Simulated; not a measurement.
# SbLa, PBE: a self-consistent calculation at fixed positions

Program: an electronic-structure code (development build), plane waves with its own PAW datasets. The cell is a known structure type with other elements put in, then strained and with its atoms displaced. It was generated, and needn't be a real material.

## Input

Lengths are in Å, energies in eV and positions fractional. Keys for the starting density, mixing and convergence are left out.

```yaml
crystal:
  lattice:
    - [-0.092946, 3.210174, 3.257315]
    - [3.2226, -0.049992, 3.214361]
    - [3.193762, 3.138382, -0.021154]
  atoms:
    - { symbol: Sb, position: [0.52868, 0.417552, 0.532506] }
    - { symbol: La, position: [0.995247, 0.983049, 0.00452] }
kpoints:
  mp_grid: { grid: [5, 5, 5], shift: [0.5, 0.0, 0.0] }
magnetization:
  spin_polarized: false
scf:
  occupations: { method: fermi_dirac }
  lower_state_search: "off"
hamiltonian:
  pseudopotentials: { kind: paw }
  xc: pbe
basis:
  ecutwfc: 420
```

## Result

- Free energy: -12736.9633 eV per cell, -6368.4816 eV per atom (its zero depends on the PAW datasets)
- Energy extrapolated to zero smearing: -12736.9597 eV per cell
- Valence electrons: 26
- k-points at the start of the run: 63
- Spin: not polarised

Electrons near each atom are the smooth valence density's integral over a sphere (radii in Å: Sb 1.40, La 1.40). The spheres may overlap, only waves up to 11 Å⁻¹ are summed, and the values aren't ionic charges.

| Atom | Electrons |
|---|---|
| Sb 1 | 13.29 |
| La 2 | 8.20 |

Long-wave Fourier components of the smooth valence density, as its integral over the cell times exp(-iG·r), in electrons:

| h k l | d, Å | Re | Im |
|---|---|---|---|
| 1 0 0 | 3.813 | -4.90 | 2.09 |
| 0 1 0 | 3.747 | -3.71 | -4.67 |
| 0 0 1 | 3.701 | -4.84 | 1.98 |
| 1 1 1 | 3.670 | -4.99 | -0.81 |
| 0 1 1 | 3.252 | 13.6 | 3.31 |
| 1 1 0 | 3.246 | 13.4 | 3.78 |
| 1 0 1 | 3.197 | 13.1 | -3.54 |
| 1 -1 0 | 2.324 | 7.60 | -4.61 |
| 1 0 -1 | 2.320 | 9.20 | 0.30 |
| 2 1 1 | 2.285 | 8.95 | -0.01 |
| 1 2 1 | 2.275 | 7.52 | 4.55 |
| 0 1 -1 | 2.271 | 7.21 | 4.73 |
| 1 1 2 | 2.238 | 8.68 | -0.30 |
| 1 -1 -1 | 1.991 | -3.60 | 2.66 |

This state isn't known to be the ground state.
